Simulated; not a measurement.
# InDyNi2, PBE: a self-consistent calculation at fixed positions

Program: an electronic-structure code (development build), plane waves with its own PAW datasets. The cell is a known structure type with other elements put in, then strained and with its atoms displaced. It was generated, and needn't be a real material.

## Input

Lengths are in Å, energies in eV and positions fractional. Keys for the starting density, mixing and convergence are left out.

```yaml
crystal:
  lattice:
    - [-0.118195, 3.253743, 3.265752]
    - [3.244001, -0.173711, 3.321268]
    - [3.178, 3.243259, -0.107711]
  atoms:
    - { symbol: In, position: [0.495161, 0.50665, 0.523576] }
    - { symbol: Dy, position: [0.027541, 0.976098, 0.001347] }
    - { symbol: Ni, position: [0.250423, 0.262957, 0.233288] }
    - { symbol: Ni, position: [0.762272, 0.743088, 0.738767] }
kpoints:
  mp_grid: { grid: [5, 5, 5], shift: [0.5, 0.0, 0.0] }
magnetization:
  spin_polarized: true
scf:
  occupations: { method: fermi_dirac }
hamiltonian:
  pseudopotentials: { kind: paw }
  xc: pbe
basis:
  ecutwfc: 420
```

## Result

- Free energy: -27883.7594 eV per cell, -6970.9398 eV per atom (its zero depends on the PAW datasets)
- Energy extrapolated to zero smearing: -27883.6393 eV per cell
- Valence electrons: 69
- k-points at the start of the run: 63
- Spin: collinear
- Total spin moment of the cell: about 4.9 μB

Electrons near each atom are the smooth valence density's integral over a sphere (radii in Å: In 1.40, Dy 1.40, Ni 1.38). The spheres may overlap, only waves up to 11 Å⁻¹ are summed, and the values aren't ionic charges. The spin moments are the program's own, from other spheres that don't overlap.

| Atom | Electrons | Spin moment, μB |
|---|---|---|
| In 1 | 11.55 | 0.00 |
| Dy 2 | 17.90 | 4.75 |
| Ni 3 | 17.46 | 0.06 |
| Ni 4 | 17.47 | 0.06 |

Long-wave Fourier components of the smooth valence density, as its integral over the cell times exp(-iG·r), in electrons:

| h k l | d, Å | Re | Im |
|---|---|---|---|
| 0 1 0 | 3.942 | 3.52 | 2.66 |
| 1 0 0 | 3.858 | 6.46 | -2.86 |
| 0 0 1 | 3.837 | 6.15 | 1.27 |
| 1 1 1 | 3.676 | 5.79 | 0.97 |
| 1 1 0 | 3.344 | -6.80 | 1.28 |
| 1 0 1 | 3.328 | -7.07 | -4.80 |
| 0 1 1 | 3.266 | -7.11 | -1.61 |
| 0 1 -1 | 2.420 | 40.3 | -0.27 |
| 1 -1 0 | 2.400 | 39.7 | -3.37 |
| 1 0 -1 | 2.358 | 39.4 | -3.66 |
| 1 2 1 | 2.316 | 39.0 | 0.28 |
| 2 1 1 | 2.303 | 38.7 | -3.01 |
| 1 1 2 | 2.268 | 38.1 | 0.62 |
| 1 -1 1 | 2.062 | 6.00 | -2.36 |

This state isn't known to be the ground state. An open f shell has many self-consistent states, and a run often ends in a higher one.
